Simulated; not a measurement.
# KC2N2S2, a composed functional: a self-consistent calculation at fixed positions

Program: an electronic-structure code (development build), plane waves with its own PAW datasets. The cell is a known structure type with other elements put in, at an estimated volume. It was generated, and needn't be a real material.

## Input

Lengths are in Å, energies in eV and positions fractional. Keys for the starting density, mixing and convergence are left out.

```yaml
crystal:
  lattice:
    - [0.0, 4.15059, 0.0]
    - [5.895347, -2.075295, 0.0]
    - [1.775093, 0.0, -6.607192]
  atoms:
    - { symbol: K, position: [0.0, 0.0, 0.0] }
    - { symbol: C, position: [0.75861, 0.51722, 0.778] }
    - { symbol: C, position: [0.24139, 0.48278, 0.222] }
    - { symbol: "N", position: [0.85963, 0.71926, 0.82342] }
    - { symbol: "N", position: [0.14037, 0.28074, 0.17658] }
    - { symbol: S, position: [0.6103, 0.2206, 0.7332] }
    - { symbol: S, position: [0.3897, 0.7794, 0.2668] }
kpoints:
  mp_grid: { grid: [3, 2, 2], shift: [0, 0, 0] }
magnetization:
  spin_polarized: false
scf:
  occupations: { method: fermi_dirac }
hamiltonian:
  pseudopotentials: { kind: paw }
  xc: { exchange: pbesol, correlation: pbesol, exx: { coeff: 0.283 } }
basis:
  ecutwfc: 420
```

## Result

The hybrid ran on the mesh above. Its free energy and density were then corrected to a 5×3×3 mesh, by adding the change that a PBEsol run showed between the two meshes.

- Free energy: -4557.6125 eV per cell, -651.0875 eV per atom (its zero depends on the PAW datasets)
- Valence electrons: 39
- k-points at the start of the run: 8
- Spin: not polarised

Electrons near each atom are the smooth valence density's integral over a sphere (radii in Å: K 1.40, C 1.06, N 1.02, S 1.32). The spheres may overlap, only waves up to 11 Å⁻¹ are summed, and the values aren't ionic charges.

| Atom | Electrons |
|---|---|
| K 1 | 8.11 |
| C 2 | 4.07 |
| C 3 | 4.07 |
| N 4 | 4.95 |
| N 5 | 4.95 |
| S 6 | 5.21 |
| S 7 | 5.21 |

Long-wave Fourier components of the smooth valence density, as its integral over the cell times exp(-iG·r), in electrons:

| h k l | d, Å | Re | Im |
|---|---|---|---|
| 0 0 1 | 6.607 | 12.0 | 0.00 |
| 0 1 0 | 5.694 | 0.80 | 0.00 |
| 0 1 1 | 5.002 | 5.27 | 0.00 |
| 1 0 0 | 3.900 | 6.06 | 0.00 |
| 1 -1 0 | 3.900 | 6.06 | 0.00 |
| 0 1 -1 | 3.848 | 5.05 | 0.00 |
| 1 0 1 | 3.497 | -5.68 | 0.00 |
| 1 -1 -1 | 3.497 | -5.69 | 0.00 |
| 0 0 2 | 3.304 | -8.69 | 0.00 |
| 0 1 2 | 3.246 | 2.70 | 0.00 |
| 1 0 -1 | 3.235 | 20.9 | 0.00 |
| 1 -1 1 | 3.235 | 20.9 | 0.00 |
| 0 2 1 | 2.902 | 8.41 | 0.00 |
| 0 2 0 | 2.847 | -1.74 | 0.00 |

This state isn't known to be the ground state.
